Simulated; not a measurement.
# K2H2Te4, BLYP: a self-consistent calculation at fixed positions

Program: an electronic-structure code (development build), plane waves with its own PAW datasets. The cell is a known structure type with other elements put in, at an estimated volume. It was generated, and needn't be a real material.

## Input

Lengths are in Å, energies in eV and positions fractional. Keys for the starting density, mixing and convergence are left out.

```yaml
crystal:
  lattice:
    - [-3.366679, 3.366679, 4.043578]
    - [3.366679, -3.366679, 4.043578]
    - [3.366679, 3.366679, -4.043578]
  atoms:
    - { symbol: K, position: [0.25, 0.25, 0.0] }
    - { symbol: K, position: [0.75, 0.75, 0.0] }
    - { symbol: H, position: [0.5, 0.0, 0.5] }
    - { symbol: H, position: [0.0, 0.5, 0.5] }
    - { symbol: Te, position: [0.6408, 0.1408, 0.7816] }
    - { symbol: Te, position: [0.1408, 0.3592, 0.5] }
    - { symbol: Te, position: [0.3592, 0.8592, 0.2184] }
    - { symbol: Te, position: [0.8592, 0.6408, 0.5] }
kpoints:
  mp_grid: { grid: [4, 4, 4], shift: [0.5, 0.5, 0.5] }
magnetization:
  spin_polarized: false
scf:
  occupations: { method: gaussian, width: 0.1749 }
  lower_state_search: "off"
hamiltonian:
  pseudopotentials: { kind: paw }
  xc: blyp
basis:
  ecutwfc: 420
```

## Result

- Free energy: -31095.8524 eV per cell, -3886.9815 eV per atom (its zero depends on the PAW datasets)
- Energy extrapolated to zero smearing: -31095.8366 eV per cell
- Valence electrons: 84
- k-points at the start of the run: 11
- Spin: not polarised

Electrons near each atom are the smooth valence density's integral over a sphere (radii in Å: K 1.40, H 0.66, Te 1.40). The spheres may overlap, only waves up to 11 Å⁻¹ are summed, and the values aren't ionic charges.

| Atom | Electrons |
|---|---|
| K 1 | 7.95 |
| K 2 | 7.95 |
| H 3 | 1.27 |
| H 4 | 1.27 |
| Te 5 | 14.63 |
| Te 6 | 14.63 |
| Te 7 | 14.63 |
| Te 8 | 14.63 |

Long-wave Fourier components of the smooth valence density, as its integral over the cell times exp(-iG·r), in electrons:

| h k l | d, Å | Re | Im |
|---|---|---|---|
| 0 0 1 | 4.761 | -8.09 | 0.00 |
| 1 -1 0 | 4.761 | -8.09 | 0.00 |
| 1 1 -1 | 4.044 | 35.2 | 0.00 |
| 1 -1 1 | 3.367 | 4.32 | 0.00 |
| 1 -1 -1 | 3.367 | 4.32 | 0.00 |
| 0 2 -1 | 3.082 | -27.0 | 0.00 |
| 1 1 0 | 3.082 | -27.0 | 0.00 |
| 1 1 -2 | 3.082 | -27.0 | 0.00 |
| 2 0 -1 | 3.082 | -27.0 | 0.00 |
| 0 1 1 | 2.822 | 27.3 | 0.00 |
| 0 1 -2 | 2.822 | -27.3 | 0.00 |
| 1 0 1 | 2.822 | -27.3 | 0.00 |
| 1 0 -2 | 2.822 | 27.3 | 0.00 |
| 1 -2 0 | 2.822 | -27.3 | 0.00 |

This state isn't known to be the ground state.
